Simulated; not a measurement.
# Cu2Yb2Sb4, PBE: a self-consistent calculation at fixed positions

Program: an electronic-structure code (development build), plane waves with its own PAW datasets. The cell is a known structure type with other elements put in, then strained and with its atoms displaced. It was generated, and needn't be a real material.

## Input

Lengths are in Å, energies in eV and positions fractional. Keys for the starting density, mixing and convergence are left out.

```yaml
crystal:
  lattice:
    - [4.017894, 0.000416, 0.000809]
    - [0.000416, 4.016536, 0.000674]
    - [0.002051, 0.00171, 10.179038]
  atoms:
    - { symbol: Cu, position: [0.736967, 0.287803, 0.505803] }
    - { symbol: Cu, position: [0.209042, 0.75115, 0.490997] }
    - { symbol: Yb, position: [0.273773, 0.264363, 0.251944] }
    - { symbol: Yb, position: [0.759374, 0.766118, 0.758676] }
    - { symbol: Sb, position: [0.726168, 0.262096, 0.011071] }
    - { symbol: Sb, position: [0.278577, 0.775965, 0.977528] }
    - { symbol: Sb, position: [0.747199, 0.668643, 0.358482] }
    - { symbol: Sb, position: [0.2596, 0.282804, 0.657364] }
kpoints:
  mp_grid: { grid: [5, 5, 2], shift: [0.0, 0.0, 0.0] }
magnetization:
  spin_polarized: false
scf:
  occupations: { method: fermi_dirac }
  lower_state_search: "off"
hamiltonian:
  pseudopotentials: { kind: paw }
  xc: pbe
basis:
  ecutwfc: 420
```

## Result

- Free energy: -66779.5599 eV per cell, -8347.4450 eV per atom (its zero depends on the PAW datasets)
- Energy extrapolated to zero smearing: -66779.4501 eV per cell
- Valence electrons: 146
- k-points at the start of the run: 26
- Spin: not polarised

Electrons near each atom are the smooth valence density's integral over a sphere (radii in Å: Cu 1.40, Yb 1.40, Sb 1.40). The spheres may overlap, only waves up to 11 Å⁻¹ are summed, and the values aren't ionic charges.

| Atom | Electrons |
|---|---|
| Cu 1 | 19.06 |
| Cu 2 | 18.86 |
| Yb 3 | 22.18 |
| Yb 4 | 22.18 |
| Sb 5 | 13.30 |
| Sb 6 | 13.34 |
| Sb 7 | 13.70 |
| Sb 8 | 13.42 |

Long-wave Fourier components of the smooth valence density, as its integral over the cell times exp(-iG·r), in electrons:

| h k l | d, Å | Re | Im |
|---|---|---|---|
| 0 0 1 | 10.179 | -24.6 | 1.45 |
| 0 0 2 | 5.090 | 9.45 | 5.88 |
| 1 0 0 | 4.018 | -3.33 | 0.76 |
| 0 1 0 | 4.016 | -10.2 | -0.81 |
| 1 0 1 | 3.738 | -24.5 | 3.07 |
| 1 0 -1 | 3.737 | 13.3 | -3.00 |
| 0 1 1 | 3.737 | -12.6 | 6.39 |
| 0 1 -1 | 3.736 | 30.7 | -5.38 |
| 0 0 3 | 3.393 | 4.15 | -1.52 |
| 1 0 2 | 3.154 | -11.0 | 3.13 |
| 0 1 2 | 3.154 | -25.3 | 0.24 |
| 1 0 -2 | 3.153 | 13.9 | 1.85 |
| 0 1 -2 | 3.152 | 23.1 | 3.81 |
| 1 1 0 | 2.841 | -2.30 | 3.34 |

This state isn't known to be the ground state.
